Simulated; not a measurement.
# ReInBa2O6, PBEsol +U with spin-orbit coupling: a self-consistent calculation at fixed positions

Program: an electronic-structure code (development build), plane waves with its own PAW datasets. The cell is a known structure type with other elements put in, at an estimated volume. It was generated, and needn't be a real material.

## Input

Lengths are in Å, energies in eV and positions fractional. Keys for the starting density, mixing and convergence are left out.

```yaml
crystal:
  lattice:
    - [0.0, 4.14898513, 4.14898513]
    - [4.14898513, 0.0, 4.14898513]
    - [4.14898513, 4.14898513, 0.0]
  atoms:
    - { symbol: Re, position: [0.0, 0.0, 0.0] }
    - { symbol: In, position: [0.5, 0.5, 0.5] }
    - { symbol: Ba, position: [0.25, 0.25, 0.25] }
    - { symbol: Ba, position: [0.75, 0.75, 0.75] }
    - { symbol: O, position: [0.76030462, 0.23969538, 0.23969538] }
    - { symbol: O, position: [0.23969538, 0.76030462, 0.76030462] }
    - { symbol: O, position: [0.23969538, 0.76030462, 0.23969538] }
    - { symbol: O, position: [0.76030462, 0.23969538, 0.76030462] }
    - { symbol: O, position: [0.23969538, 0.23969538, 0.76030462] }
    - { symbol: O, position: [0.76030462, 0.76030462, 0.23969538] }
kpoints:
  mp_grid: { grid: [4, 4, 4], shift: [0.0, 0.0, 0.0] }
magnetization:
  noncollinear: true
  spin_orbit: true
scf:
  occupations: { method: fermi_dirac, width: 0.0309 }
hamiltonian:
  pseudopotentials: { kind: paw_fr }
  xc: pbesol
  hubbard:
    projectors: all-electron-ortho-atomic
    sites: [{ species: Re, l: d, u: 3.09, j: 0.87 }]
basis:
  ecutwfc: 420
```

## Result

- Free energy: -31394.5371 eV per cell, -3139.4537 eV per atom (its zero depends on the PAW datasets)
- Energy extrapolated to zero smearing: -31394.5367 eV per cell
- Valence electrons: 84
- k-points at the start of the run: 36 (the crystal's symmetry wasn't imposed)
- Spin: spinor wavefunctions, with every site's spin moment under 0.01 μB

Electrons near each atom are the smooth valence density's integral over a sphere (radii in Å: Re 1.40, In 1.40, Ba 1.40, O 0.95). The spheres may overlap, only waves up to 11 Å⁻¹ are summed, and the values aren't ionic charges.

| Atom | Electrons |
|---|---|
| Re 1 | 14.18 |
| In 2 | 11.69 |
| Ba 3 | 7.37 |
| Ba 4 | 7.37 |
| O 5 | 5.68 |
| O 6 | 5.68 |
| O 7 | 5.68 |
| O 8 | 5.68 |
| O 9 | 5.68 |
| O 10 | 5.68 |

Eigenvalues of the Hubbard occupation matrices (spin and orbital together):

- Re 1 5d: 0.34 0.34 0.37 0.37 0.38 0.38 0.45 0.45 0.94 0.94

Long-wave Fourier components of the smooth valence density, as its integral over the cell times exp(-iG·r), in electrons:

| h k l | d, Å | Re | Im |
|---|---|---|---|
| 0 0 1 | 4.791 | 3.41 | 0.00 |
| 0 1 0 | 4.791 | 3.41 | 0.00 |
| 1 0 0 | 4.791 | 3.41 | 0.00 |
| 1 1 1 | 4.791 | 3.41 | 0.00 |
| 0 1 1 | 4.149 | 19.4 | 0.00 |
| 1 0 1 | 4.149 | 19.5 | 0.00 |
| 1 1 0 | 4.149 | 19.4 | 0.00 |
| 0 1 -1 | 2.934 | 13.0 | 0.00 |
| 1 0 -1 | 2.934 | 13.0 | 0.00 |
| 1 1 2 | 2.934 | 13.0 | 0.00 |
| 1 -1 0 | 2.934 | 13.0 | 0.00 |
| 1 2 1 | 2.934 | 13.0 | 0.00 |
| 2 1 1 | 2.934 | 13.0 | 0.00 |
| 0 1 2 | 2.502 | -0.36 | 0.00 |

A later search on this cell and these settings reached a state 63 meV per atom lower, so the state above isn't the ground state.
